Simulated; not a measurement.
# PdCu2S2, PBE with spin-orbit coupling: a self-consistent calculation at fixed positions

Program: an electronic-structure code (development build), plane waves with its own PAW datasets. The cell is a known structure type with other elements put in, at an estimated volume. It was generated, and needn't be a real material.

## Input

Lengths are in Å, energies in eV and positions fractional. Keys for the starting density, mixing and convergence are left out.

```yaml
crystal:
  lattice:
    - [0.0, 3.603486, 0.0]
    - [3.603486, 0.0, 0.0]
    - [1.801743, 1.801743, -6.382066]
  atoms:
    - { symbol: Pd, position: [0.0, 0.0, 0.0] }
    - { symbol: Cu, position: [0.75, 0.25, 0.5] }
    - { symbol: Cu, position: [0.25, 0.75, 0.5] }
    - { symbol: S, position: [0.36, 0.36, 0.28] }
    - { symbol: S, position: [0.64, 0.64, 0.72] }
kpoints:
  mp_grid: { grid: [5, 5, 3], shift: [0.5, 0.5, 0.0] }
magnetization:
  noncollinear: true
  spin_orbit: true
scf:
  occupations: { method: fermi_dirac }
hamiltonian:
  pseudopotentials: { kind: paw_fr }
  xc: pbe
basis:
  ecutwfc: 420
```

## Result

- Free energy: -22029.1391 eV per cell, -4405.8278 eV per atom (its zero depends on the PAW datasets)
- Energy extrapolated to zero smearing: -22029.0543 eV per cell
- Valence electrons: 68
- k-points at the start of the run: 24
- Spin: spinor wavefunctions, with every site's spin moment under 0.01 μB

Electrons near each atom are the smooth valence density's integral over a sphere (radii in Å: Pd 1.40, Cu 1.40, S 1.32). The spheres may overlap, only waves up to 11 Å⁻¹ are summed, and the values aren't ionic charges.

| Atom | Electrons |
|---|---|
| Pd 1 | 16.79 |
| Cu 2 | 19.02 |
| Cu 3 | 19.02 |
| S 4 | 5.40 |
| S 5 | 5.40 |

Long-wave Fourier components of the smooth valence density, as its integral over the cell times exp(-iG·r), in electrons:

| h k l | d, Å | Re | Im |
|---|---|---|---|
| 0 0 1 | 6.382 | -21.1 | 0.00 |
| 0 1 0 | 3.468 | 8.79 | 0.00 |
| 0 1 1 | 3.468 | 8.80 | 0.00 |
| 1 0 0 | 3.468 | 8.79 | 0.00 |
| 1 0 1 | 3.468 | 8.80 | 0.00 |
| 0 0 2 | 3.191 | 36.7 | 0.00 |
| 0 1 2 | 2.750 | 14.7 | 0.00 |
| 0 1 -1 | 2.750 | 14.7 | 0.00 |
| 1 0 2 | 2.750 | 14.7 | 0.00 |
| 1 0 -1 | 2.750 | 14.7 | 0.00 |
| 1 1 1 | 2.548 | -12.9 | 0.00 |
| 1 -1 0 | 2.548 | -12.9 | 0.00 |
| 1 1 0 | 2.366 | 34.3 | 0.00 |
| 1 1 2 | 2.366 | 34.3 | 0.00 |

This state isn't known to be the ground state.
